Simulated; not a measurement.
# O6Tl6F2C2, BLYP: a self-consistent calculation at fixed positions

Program: an electronic-structure code (development build), plane waves with its own PAW datasets. The cell is a slab in vacuum. It was generated, and needn't be a real material.

## Input

Lengths are in Å, energies in eV and positions fractional. Keys for the starting density, mixing and convergence are left out.

```yaml
crystal:
  lattice:
    - [7.291529, 0.0, 0.0]
    - [0.016624, 5.9592, 0.0]
    - [0.0, 0.0, 19.085223]
  atoms:
    - { symbol: O, position: [0.876897, 0.242895, 0.255741] }
    - { symbol: O, position: [0.706532, 0.75159, 0.133381] }
    - { symbol: O, position: [0.614424, 0.229336, 0.298544] }
    - { symbol: O, position: [0.958896, 0.751906, 0.096015] }
    - { symbol: O, position: [0.352029, 0.243697, 0.032455] }
    - { symbol: O, position: [0.74552, 0.750201, 0.028111] }
    - { symbol: Tl, position: [0.079154, 0.261866, 0.112245] }
    - { symbol: Tl, position: [0.509481, 0.755238, 0.272301] }
    - { symbol: Tl, position: [0.206831, 0.247424, 0.309292] }
    - { symbol: Tl, position: [0.385089, 0.75309, 0.081825] }
    - { symbol: F, position: [0.289449, 0.007115, 0.195596] }
    - { symbol: F, position: [0.292215, 0.494986, 0.193817] }
    - { symbol: C, position: [0.780082, 0.238208, 0.305762] }
    - { symbol: C, position: [0.803829, 0.757642, 0.083993] }
    - { symbol: Tl, position: [0.601467, 0.246582, 0.166321] }
    - { symbol: Tl, position: [0.988683, 0.746341, 0.224327] }
kpoints:
  mp_grid: { grid: [3, 3, 1], shift: [0.0, 0.5, 0.0] }
magnetization:
  spin_polarized: false
scf:
  occupations: { method: cold, width: 0.0289 }
  lower_state_search: "off"
hamiltonian:
  pseudopotentials: { kind: paw }
  xc: blyp
basis:
  ecutwfc: 420
```

## Result

- Free energy: -74364.8887 eV per cell, -4647.8055 eV per atom (its zero depends on the PAW datasets)
- Energy extrapolated to zero smearing: -74364.8856 eV per cell
- Valence electrons: 136
- k-points at the start of the run: 5
- Spin: not polarised

Electrons near each atom are the smooth valence density's integral over a sphere (radii in Å: O 0.95, Tl 1.40, F 0.96, C 1.06). The spheres may overlap, only waves up to 11 Å⁻¹ are summed, and the values aren't ionic charges.

| Atom | Electrons |
|---|---|
| O 1 | 6.05 |
| O 2 | 6.13 |
| O 3 | 5.99 |
| O 4 | 6.16 |
| O 5 | 5.27 |
| O 6 | 6.13 |
| Tl 7 | 11.16 |
| Tl 8 | 11.12 |
| Tl 9 | 11.12 |
| Tl 10 | 11.12 |
| F 11 | 6.65 |
| F 12 | 6.65 |
| C 13 | 5.78 |
| C 14 | 7.74 |
| Tl 15 | 11.15 |
| Tl 16 | 11.17 |

Long-wave Fourier components of the smooth valence density, as its integral over the cell times exp(-iG·r), in electrons:

| h k l | d, Å | Re | Im |
|---|---|---|---|
| 0 0 1 | 19.085 | 48.5 | -103 |
| 0 0 2 | 9.543 | -39.2 | -46.4 |
| 1 0 0 | 7.292 | -6.07 | -5.95 |
| 1 0 1 | 6.811 | -6.19 | 2.12 |
| 1 0 -1 | 6.811 | 3.37 | -4.83 |
| 0 0 3 | 6.362 | -6.91 | 3.35 |
| 0 1 0 | 5.959 | 1.65 | -0.55 |
| 1 0 2 | 5.794 | -1.41 | -0.27 |
| 1 0 -2 | 5.794 | 2.40 | 3.78 |
| 0 1 1 | 5.688 | -5.75 | 12.6 |
| 0 1 -1 | 5.688 | 4.98 | 15.4 |
| 0 1 2 | 5.055 | 14.3 | 13.4 |
| 0 1 -2 | 5.055 | -16.6 | 11.3 |
| 1 0 3 | 4.794 | -6.45 | -1.26 |

This state isn't known to be the ground state.
